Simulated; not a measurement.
# Cd2Ti2O6, r2SCAN: a self-consistent calculation at fixed positions

Program: an electronic-structure code (development build), plane waves with its own PAW datasets. The cell matches entry 1010902 of the Crystallography Open Database, at 1.015 times its volume per atom.

## Input

Lengths are in Å, energies in eV and positions fractional. Keys for the starting density, mixing and convergence are left out.

```yaml
crystal:
  lattice:
    - [3.76885986, 3.76885986, 0.0]
    - [3.76885986, -3.76885986, 0.0]
    - [0.0, 0.0, 3.76885986]
  atoms:
    - { symbol: Cd, position: [0.0, 0.0, 0.0] }
    - { symbol: Cd, position: [0.5, 0.5, 0.0] }
    - { symbol: Ti, position: [0.0, 0.5, 0.5] }
    - { symbol: Ti, position: [0.5, 0.0, 0.5] }
    - { symbol: O, position: [0.0, 0.0, 0.5] }
    - { symbol: O, position: [0.5, 0.5, 0.5] }
    - { symbol: O, position: [0.25, 0.25, 0.0] }
    - { symbol: O, position: [0.75, 0.75, 0.0] }
    - { symbol: O, position: [0.25, 0.75, 0.0] }
    - { symbol: O, position: [0.75, 0.25, 0.0] }
kpoints:
  mp_grid: { grid: [4, 4, 5], shift: [0.5, 0.5, 0.0] }
magnetization:
  spin_polarized: true
scf:
  occupations: { method: fermi_dirac }
hamiltonian:
  pseudopotentials: { kind: paw }
  xc: r2scan
basis:
  ecutwfc: 500
```

## Result

- Free energy: -24943.3861 eV per cell, -2494.3386 eV per atom (its zero depends on the PAW datasets)
- Energy extrapolated to zero smearing: -24943.2870 eV per cell
- Valence electrons: 100
- k-points at the start of the run: 9
- Spin: collinear
- Total spin moment of the cell: about 3.0 μB

Electrons near each atom are the smooth valence density's integral over a sphere (radii in Å: Cd 1.40, Ti 1.40, O 0.95). The spheres may overlap, only waves up to 11 Å⁻¹ are summed, and the values aren't ionic charges. The spin moments are the program's own, from other spheres that don't overlap.

| Atom | Electrons | Spin moment, μB |
|---|---|---|
| Cd 1 | 20.77 | 0.00 |
| Cd 2 | 20.77 | 0.00 |
| Ti 3 | 10.24 | 1.36 |
| Ti 4 | 10.24 | 1.36 |
| O 5 | 5.82 | -0.02 |
| O 6 | 5.82 | -0.02 |
| O 7 | 5.82 | -0.02 |
| O 8 | 5.82 | -0.02 |
| O 9 | 5.82 | -0.02 |
| O 10 | 5.82 | -0.02 |

Long-wave Fourier components of the smooth valence density, as the integral over the cell of the density times exp(-iG·r), in electrons:

| h k l | d, Å | Re | Im |
|---|---|---|---|
| 1 -1 0 | 3.769 | 23.8 | 0.00 |
| 0 0 1 | 3.769 | 23.8 | 0.00 |
| 1 1 0 | 3.769 | 23.8 | 0.00 |
| 0 2 0 | 2.665 | 29.3 | 0.00 |
| 1 -1 1 | 2.665 | 29.3 | 0.00 |
| 1 -1 -1 | 2.665 | 29.3 | 0.00 |
| 1 1 1 | 2.665 | 29.3 | 0.00 |
| 1 1 -1 | 2.665 | 29.3 | 0.00 |
| 2 0 0 | 2.665 | 29.3 | 0.00 |
| 0 2 1 | 2.176 | -10.7 | 0.00 |
| 0 2 -1 | 2.176 | -10.7 | 0.00 |
| 2 0 1 | 2.176 | -10.7 | 0.00 |
| 2 0 -1 | 2.176 | -10.7 | 0.00 |
| 2 -2 0 | 1.884 | 43.2 | 0.00 |

This state isn't known to be the ground state.
